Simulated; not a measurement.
# Pd2SnMn, a composed functional: a self-consistent calculation at fixed positions

Program: an electronic-structure code (development build), plane waves with its own PAW datasets. The cell is strained, with displaced atoms. It was generated, and needn't be a real material.

## Input

Lengths are in Å, energies in eV and positions fractional. Keys for the starting density, mixing and convergence are left out.

```yaml
crystal:
  lattice:
    - [0.00616, 3.147365, 3.196536]
    - [3.133083, -0.058282, 3.260978]
    - [3.087703, 3.166427, -0.012902]
  atoms:
    - { symbol: Pd, position: [0.503538, 0.527654, 0.460323] }
    - { symbol: Sn, position: [0.702768, 0.850709, 0.701976] }
    - { symbol: Mn, position: [0.213588, 0.232918, 0.275437] }
    - { symbol: Pd, position: [0.009292, 0.028236, 0.985323] }
kpoints:
  mp_grid: { grid: [5, 5, 5], shift: [0.5, 0.0, 0.5] }
magnetization:
  spin_polarized: false
scf:
  occupations: { method: fermi_dirac }
  lower_state_search: "off"
hamiltonian:
  pseudopotentials: { kind: paw }
  xc: { exchange: { rpbe: 0.79, rpw86: 0.21 }, correlation: pbe }
basis:
  ecutwfc: 420
```

## Result

- Free energy: -23924.8065 eV per cell, -5981.2016 eV per atom (its zero depends on the PAW datasets)
- Energy extrapolated to zero smearing: -23924.6681 eV per cell
- Valence electrons: 65
- k-points at the start of the run: 63
- Spin: not polarised

Electrons near each atom are the smooth valence density's integral over a sphere (radii in Å: Pd 1.40, Sn 1.40, Mn 1.40). The spheres may overlap, only waves up to 11 Å⁻¹ are summed, and the values aren't ionic charges.

| Atom | Electrons |
|---|---|
| Pd 1 | 17.44 |
| Sn 2 | 12.47 |
| Mn 3 | 14.40 |
| Pd 4 | 17.47 |

Long-wave Fourier components of the smooth valence density, as its integral over the cell times exp(-iG·r), in electrons:

| h k l | d, Å | Re | Im |
|---|---|---|---|
| 0 1 0 | 3.730 | 6.92 | -3.94 |
| 0 0 1 | 3.659 | -4.31 | -4.46 |
| 1 1 1 | 3.641 | -2.47 | -0.67 |
| 1 0 0 | 3.632 | -0.16 | -2.72 |
| 1 1 0 | 3.234 | 5.69 | -6.07 |
| 1 0 1 | 3.185 | 6.28 | -2.42 |
| 0 1 1 | 3.107 | 5.36 | 3.19 |
| 0 1 -1 | 2.297 | 28.6 | -8.73 |
| 1 2 1 | 2.259 | 29.8 | -5.19 |
| 2 1 1 | 2.243 | 30.6 | 3.37 |
| 1 -1 0 | 2.238 | 29.0 | 8.12 |
| 1 0 -1 | 2.223 | 30.3 | -0.47 |
| 1 1 2 | 2.211 | 30.6 | 3.79 |
| 1 2 0 | 1.964 | -7.54 | 3.47 |

This state isn't known to be the ground state.
